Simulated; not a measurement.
# Ge2Nb6, PBE: a self-consistent calculation at fixed positions

Program: an electronic-structure code (development build), plane waves with its own PAW datasets. The cell matches entry 4124630 of the Crystallography Open Database, at 0.972 times its volume per atom.

## Input

Lengths are in Å, energies in eV and positions fractional. Keys for the starting density, mixing and convergence are left out.

```yaml
crystal:
  lattice:
    - [5.119957, 0.0, 0.0]
    - [0.0, 5.119957, 0.0]
    - [0.0, 0.0, 5.119957]
  atoms:
    - { symbol: Ge, position: [0.0, 0.0, 0.0] }
    - { symbol: Ge, position: [0.5, 0.5, 0.5] }
    - { symbol: Nb, position: [0.25, 0.0, 0.5] }
    - { symbol: Nb, position: [0.5, 0.75, 0.0] }
    - { symbol: Nb, position: [0.75, 0.0, 0.5] }
    - { symbol: Nb, position: [0.5, 0.25, 0.0] }
    - { symbol: Nb, position: [0.0, 0.5, 0.75] }
    - { symbol: Nb, position: [0.0, 0.5, 0.25] }
kpoints:
  mp_grid: { grid: [4, 4, 4], shift: [0.5, 0.5, 0.5] }
magnetization:
  spin_polarized: false
scf:
  occupations: { method: fermi_dirac }
  lower_state_search: "off"
hamiltonian:
  pseudopotentials: { kind: paw }
  xc: pbe
basis:
  ecutwfc: 420
```

## Result

- Free energy: -35906.1068 eV per cell, -4488.2633 eV per atom (its zero depends on the PAW datasets)
- Energy extrapolated to zero smearing: -35905.9579 eV per cell
- Valence electrons: 106
- k-points at the start of the run: 4
- Spin: not polarised

Electrons near each atom are the smooth valence density's integral over a sphere (radii in Å: Ge 1.40, Nb 1.40). The spheres may overlap, only waves up to 11 Å⁻¹ are summed, and the values aren't ionic charges.

| Atom | Electrons |
|---|---|
| Ge 1 | 13.26 |
| Ge 2 | 13.26 |
| Nb 3 | 11.57 |
| Nb 4 | 11.57 |
| Nb 5 | 11.57 |
| Nb 6 | 11.57 |
| Nb 7 | 11.57 |
| Nb 8 | 11.57 |

Long-wave Fourier components of the smooth valence density, as its integral over the cell times exp(-iG·r), in electrons:

| h k l | d, Å | Re | Im |
|---|---|---|---|
| 0 1 1 | 3.620 | 4.91 | 0.00 |
| 0 1 -1 | 3.620 | 4.91 | 0.00 |
| 1 0 1 | 3.620 | 4.91 | 0.00 |
| 1 0 -1 | 3.620 | 4.91 | 0.00 |
| 1 1 0 | 3.620 | 4.91 | 0.00 |
| 1 -1 0 | 3.620 | 4.91 | 0.00 |
| 0 0 2 | 2.560 | 28.8 | 0.00 |
| 0 2 0 | 2.560 | 28.8 | 0.00 |
| 2 0 0 | 2.560 | 28.8 | 0.00 |
| 0 1 2 | 2.290 | 18.7 | 0.00 |
| 0 1 -2 | 2.290 | 18.7 | 0.00 |
| 0 2 1 | 2.290 | -18.7 | 0.00 |
| 0 2 -1 | 2.290 | -18.7 | 0.00 |
| 1 0 2 | 2.290 | -18.7 | 0.00 |

This state isn't known to be the ground state.
